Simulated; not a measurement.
# F12Sb2Ba, a composed functional: a self-consistent calculation at fixed positions

Program: an electronic-structure code (development build), plane waves with its own PAW datasets. The cell is strained, with displaced atoms. It was generated, and needn't be a real material.

## Input

Lengths are in Å, energies in eV and positions fractional. Keys for the starting density, mixing and convergence are left out.

```yaml
crystal:
  lattice:
    - [4.918689, 0.005671, 0.018156]
    - [-2.274352, 4.549282, -0.008805]
    - [-1.520228, -3.221805, 7.86856]
  atoms:
    - { symbol: F, position: [0.28403, 0.859641, 0.508326] }
    - { symbol: Sb, position: [0.90282, 0.637263, 0.40596] }
    - { symbol: Sb, position: [0.554387, 0.239827, 0.896217] }
    - { symbol: F, position: [0.172538, 0.044287, 0.772462] }
    - { symbol: F, position: [0.800342, 0.850107, 0.509521] }
    - { symbol: F, position: [0.464295, 0.510809, 0.030883] }
    - { symbol: F, position: [0.614719, 0.504264, 0.789856] }
    - { symbol: F, position: [0.675728, 0.01893, 0.769568] }
    - { symbol: F, position: [0.9709, 0.360443, 0.241571] }
    - { symbol: F, position: [0.516623, 0.391461, 0.259211] }
    - { symbol: F, position: [0.475375, 0.020792, 0.00966] }
    - { symbol: F, position: [0.970025, 0.843805, 0.261419] }
    - { symbol: F, position: [0.957539, 0.504907, 0.019162] }
    - { symbol: Ba, position: [0.019793, 0.032057, 0.011196] }
    - { symbol: F, position: [0.84877, 0.439251, 0.527508] }
kpoints:
  mp_grid: { grid: [4, 4, 3], shift: [0.0, 0.5, 0.0] }
magnetization:
  spin_polarized: false
scf:
  occupations: { method: fermi_dirac }
  lower_state_search: "off"
hamiltonian:
  pseudopotentials: { kind: paw }
  xc: { exchange: r2scan, correlation: pbe }
basis:
  ecutwfc: 500
```

## Result

- Free energy: -28670.9859 eV per cell, -1911.3991 eV per atom (its zero depends on the PAW datasets)
- Energy extrapolated to zero smearing: -28670.9859 eV per cell
- Valence electrons: 124
- k-points at the start of the run: 24
- Spin: not polarised

Electrons near each atom are the smooth valence density's integral over a sphere (radii in Å: F 0.96, Sb 1.40, Ba 1.40). The spheres may overlap, only waves up to 11 Å⁻¹ are summed, and the values aren't ionic charges.

| Atom | Electrons |
|---|---|
| F 1 | 7.07 |
| Sb 2 | 18.42 |
| Sb 3 | 17.43 |
| F 4 | 7.05 |
| F 5 | 7.18 |
| F 6 | 6.92 |
| F 7 | 6.94 |
| F 8 | 6.95 |
| F 9 | 6.89 |
| F 10 | 6.98 |
| F 11 | 7.09 |
| F 12 | 6.92 |
| F 13 | 6.97 |
| Ba 14 | 7.73 |
| F 15 | 7.06 |

Long-wave Fourier components of the smooth valence density, as the integral over the cell of the density times exp(-iG·r), in electrons:

| h k l | d, Å | Re | Im |
|---|---|---|---|
| 0 0 1 | 7.874 | 10.4 | -0.98 |
| 0 1 -1 | 4.488 | -5.93 | -42.1 |
| 1 0 -1 | 4.311 | -20.1 | 13.0 |
| 1 -1 0 | 4.247 | -0.76 | -34.5 |
| 0 1 0 | 4.213 | -4.77 | -2.19 |
| 1 0 0 | 4.152 | 3.74 | 20.4 |
| 0 0 2 | 3.937 | 12.0 | 18.0 |
| 1 -1 1 | 3.805 | 1.07 | 1.90 |
| 1 -1 -1 | 3.675 | 2.89 | 5.09 |
| 0 1 -2 | 3.647 | -4.58 | 13.3 |
| 1 0 -2 | 3.495 | 10.0 | 4.16 |
| 1 0 1 | 3.253 | -20.4 | -24.8 |
| 0 1 1 | 3.239 | 9.99 | -6.97 |
| 1 -1 2 | 2.949 | 2.53 | -2.99 |

This state isn't known to be the ground state.
